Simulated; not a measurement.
# TlS2Cr, r2SCANh: a self-consistent calculation at fixed positions

Program: an electronic-structure code (development build), plane waves with its own PAW datasets. The cell is strained, with displaced atoms. It was generated, and needn't be a real material.

## Input

Lengths are in Å, energies in eV and positions fractional. Keys for the starting density, mixing and convergence are left out.

```yaml
crystal:
  lattice:
    - [3.610248, 0.031818, 0.028817]
    - [-1.777569, 3.046673, -0.003038]
    - [-1.736426, 1.032064, 7.401792]
  atoms:
    - { symbol: Tl, position: [0.180913, 0.825664, 0.506278] }
    - { symbol: S, position: [0.385714, 0.604081, 0.173019] }
    - { symbol: Cr, position: [0.029794, 0.973888, 0.008398], spin: 3.0 }
    - { symbol: S, position: [0.600328, 0.385751, 0.83004] }
kpoints:
  mp_grid: { grid: [4, 4, 1], shift: [0, 0, 0] }
magnetization:
  spin_polarized: true
scf:
  occupations: { method: fermi_dirac, width: 0.0201 }
hamiltonian:
  pseudopotentials: { kind: paw }
  xc: r2scanh
basis:
  ecutwfc: 500
```

## Result

The hybrid ran on the mesh above. Its free energy and density were then corrected to a 6×6×3 mesh, by adding the change that an r2SCAN run showed between the two meshes.

- Free energy: -16654.2855 eV per cell, -4163.5714 eV per atom (its zero depends on the PAW datasets)
- Valence electrons: 39
- k-points at the start of the run: 10
- Spin: collinear
- Total spin moment of the cell: about 3.0 μB

Electrons near each atom are the smooth valence density's integral over a sphere (radii in Å: Tl 1.40, S 1.32, Cr 1.40). The spheres may overlap, only waves up to 11 Å⁻¹ are summed, and the values aren't ionic charges. The spin moments are the program's own, from other spheres that don't overlap.

| Atom | Electrons | Spin moment, μB |
|---|---|---|
| Tl 1 | 11.17 | 0.00 |
| S 2 | 5.47 | -0.07 |
| Cr 3 | 13.37 | 2.73 |
| S 4 | 5.43 | -0.06 |

Long-wave Fourier components of the smooth valence density, as the integral over the cell of the density times exp(-iG·r), in electrons:

| h k l | d, Å | Re | Im |
|---|---|---|---|
| 0 0 1 | 7.412 | 6.46 | -0.27 |
| 0 0 2 | 3.706 | 14.7 | -1.67 |
| 1 0 0 | 3.111 | 7.96 | -8.52 |
| 1 -1 -1 | 3.052 | 8.91 | 2.88 |
| 0 1 0 | 3.031 | 8.25 | 7.65 |
| 1 0 -1 | 3.003 | 7.05 | 5.00 |
| 1 -1 0 | 2.981 | 5.60 | -8.62 |
| 0 1 1 | 2.958 | 6.82 | -4.91 |
| 1 0 1 | 2.751 | 1.95 | 3.56 |
| 1 -1 -2 | 2.687 | 1.04 | -7.40 |
| 0 1 -1 | 2.674 | 1.93 | -3.82 |
| 1 -1 1 | 2.547 | 14.9 | 1.12 |
| 1 0 -2 | 2.541 | 14.6 | -5.44 |
| 0 1 2 | 2.530 | 14.7 | 5.37 |

This state isn't known to be the ground state. The atoms' spin moments are those before the correction to the finer mesh. A hybrid can settle in a wrong state on a partly filled d or f shell, so these values are doubtful.
